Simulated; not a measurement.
# S2CuSc, a composed functional: a self-consistent calculation at fixed positions

Program: an electronic-structure code (development build), plane waves with its own PAW datasets. The cell matches entry 1527295 of the Crystallography Open Database, at 1.046 times its volume per atom.

## Input

Lengths are in Å, energies in eV and positions fractional. Keys for the starting density, mixing and convergence are left out.

```yaml
crystal:
  lattice:
    - [1.894575, 3.281498, 0.0]
    - [-1.894575, 3.281498, 0.0]
    - [0.0, 0.0, 6.189227]
  atoms:
    - { symbol: S, position: [0.3333, 0.3334, 0.776] }
    - { symbol: S, position: [0.6667, 0.6666, 0.2542] }
    - { symbol: Cu, position: [0.3333, 0.3334, 0.4126], spin: 1.0 }
    - { symbol: Sc, position: [0.0, 0.0, 0.0] }
kpoints:
  mp_grid: { grid: [3, 3, 2], shift: [0, 0, 0] }
magnetization:
  spin_polarized: true
scf:
  occupations: { method: fermi_dirac }
hamiltonian:
  pseudopotentials: { kind: paw }
  xc: { exchange: pbe, correlation: pbe, exx: { coeff: 0.379 } }
basis:
  ecutwfc: 420
```

## Result

The hybrid ran on the mesh above. Its free energy and density were then corrected to a 6×6×3 mesh, by adding the change that a PBE run showed between the two meshes.

- Free energy: -10572.8288 eV per cell, -2643.2072 eV per atom (its zero depends on the PAW datasets)
- Valence electrons: 42
- k-points at the start of the run: 8
- Spin: collinear, with every site's spin moment under 0.01 μB

Electrons near each atom are the smooth valence density's integral over a sphere (radii in Å: S 1.32, Cu 1.40, Sc 1.40). The spheres may overlap, only waves up to 11 Å⁻¹ are summed, and the values aren't ionic charges.

| Atom | Electrons |
|---|---|
| S 1 | 5.47 |
| S 2 | 5.50 |
| Cu 3 | 18.68 |
| Sc 4 | 9.33 |

Long-wave Fourier components of the smooth valence density, as its integral over the cell times exp(-iG·r), in electrons:

| h k l | d, Å | Re | Im |
|---|---|---|---|
| 0 0 1 | 6.189 | -5.20 | -9.22 |
| 0 1 0 | 3.281 | -4.07 | -13.1 |
| 1 1 0 | 3.281 | -4.06 | 13.2 |
| 1 0 0 | 3.281 | -4.06 | -13.2 |
| 0 0 2 | 3.095 | 7.67 | 14.3 |
| 0 1 1 | 2.899 | 9.71 | 14.0 |
| 0 1 -1 | 2.899 | 14.2 | 6.44 |
| 1 1 1 | 2.899 | 14.2 | -6.45 |
| 1 1 -1 | 2.899 | 9.71 | -14.0 |
| 1 0 1 | 2.899 | 9.71 | 14.0 |
| 1 0 -1 | 2.899 | 14.2 | 6.45 |
| 0 1 2 | 2.251 | 13.2 | -10.8 |
| 0 1 -2 | 2.251 | -7.00 | 0.82 |
| 1 0 2 | 2.251 | 13.2 | -10.8 |

This state isn't known to be the ground state.
